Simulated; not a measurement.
# S8P2H2Na2, a composed functional: a self-consistent calculation at fixed positions

Program: an electronic-structure code (development build), plane waves with its own PAW datasets. The cell is a known structure type with other elements put in, at an estimated volume. It was generated, and needn't be a real material.

## Input

Lengths are in Å, energies in eV and positions fractional. Keys for the starting density, mixing and convergence are left out.

```yaml
crystal:
  lattice:
    - [0.0, 7.088128, 0.0]
    - [7.088128, 0.0, 0.0]
    - [3.544064, 3.544064, -5.931896]
  atoms:
    - { symbol: S, position: [0.29176, 0.491, 0.71724] }
    - { symbol: S, position: [0.491, 0.991, 0.71724] }
    - { symbol: S, position: [0.991, 0.79176, 0.71724] }
    - { symbol: S, position: [0.79176, 0.29176, 0.71724] }
    - { symbol: S, position: [0.20824, 0.70824, 0.28276] }
    - { symbol: S, position: [0.009, 0.20824, 0.28276] }
    - { symbol: S, position: [0.509, 0.009, 0.28276] }
    - { symbol: S, position: [0.70824, 0.509, 0.28276] }
    - { symbol: P, position: [0.0, 0.5, 0.0] }
    - { symbol: P, position: [0.5, 0.0, 0.0] }
    - { symbol: H, position: [0.25, 0.75, 0.5] }
    - { symbol: H, position: [0.75, 0.25, 0.5] }
    - { symbol: Na, position: [0.25, 0.25, 0.5] }
    - { symbol: Na, position: [0.75, 0.75, 0.5] }
kpoints:
  mp_grid: { grid: [3, 3, 3], shift: [0.0, 0.0, 0.5] }
magnetization:
  spin_polarized: false
scf:
  occupations: { method: methfessel_paxton, width: 0.1607 }
  lower_state_search: "off"
hamiltonian:
  pseudopotentials: { kind: paw }
  xc: { exchange: rpw86, correlation: none }
basis:
  ecutwfc: 420
```

## Result

- Free energy: -11695.9779 eV per cell, -835.4270 eV per atom (its zero depends on the PAW datasets)
- Energy extrapolated to zero smearing: -11695.9651 eV per cell
- Valence electrons: 78
- k-points at the start of the run: 6
- Spin: not polarised

Electrons near each atom are the smooth valence density's integral over a sphere (radii in Å: S 1.32, P 1.39, H 0.66, Na 1.40). The spheres may overlap, only waves up to 11 Å⁻¹ are summed, and the values aren't ionic charges.

| Atom | Electrons |
|---|---|
| S 1 | 5.18 |
| S 2 | 5.18 |
| S 3 | 5.18 |
| S 4 | 5.18 |
| S 5 | 5.18 |
| S 6 | 5.18 |
| S 7 | 5.18 |
| S 8 | 5.18 |
| P 9 | 4.58 |
| P 10 | 4.58 |
| H 11 | 0.52 |
| H 12 | 0.52 |
| Na 13 | 8.22 |
| Na 14 | 8.22 |

Long-wave Fourier components of the smooth valence density, as its integral over the cell times exp(-iG·r), in electrons:

| h k l | d, Å | Re | Im |
|---|---|---|---|
| 0 0 1 | 5.932 | -18.2 | 0.00 |
| 1 1 1 | 5.012 | -4.74 | 0.00 |
| 1 -1 0 | 5.012 | -4.74 | 0.00 |
| 1 1 0 | 3.828 | -15.8 | 0.00 |
| 1 -1 1 | 3.828 | -15.8 | 0.00 |
| 1 -1 -1 | 3.828 | -15.8 | 0.00 |
| 1 1 2 | 3.828 | -15.8 | 0.00 |
| 0 2 1 | 3.544 | 11.7 | 0.00 |
| 2 0 1 | 3.544 | 11.7 | 0.00 |
| 1 2 1 | 3.062 | 10.4 | 0.00 |
| 1 2 2 | 3.062 | 10.4 | 0.00 |
| 1 -2 0 | 3.062 | -10.4 | 0.00 |
| 1 -2 -1 | 3.062 | -10.4 | 0.00 |
| 2 1 1 | 3.062 | -10.4 | 0.00 |

This state isn't known to be the ground state.
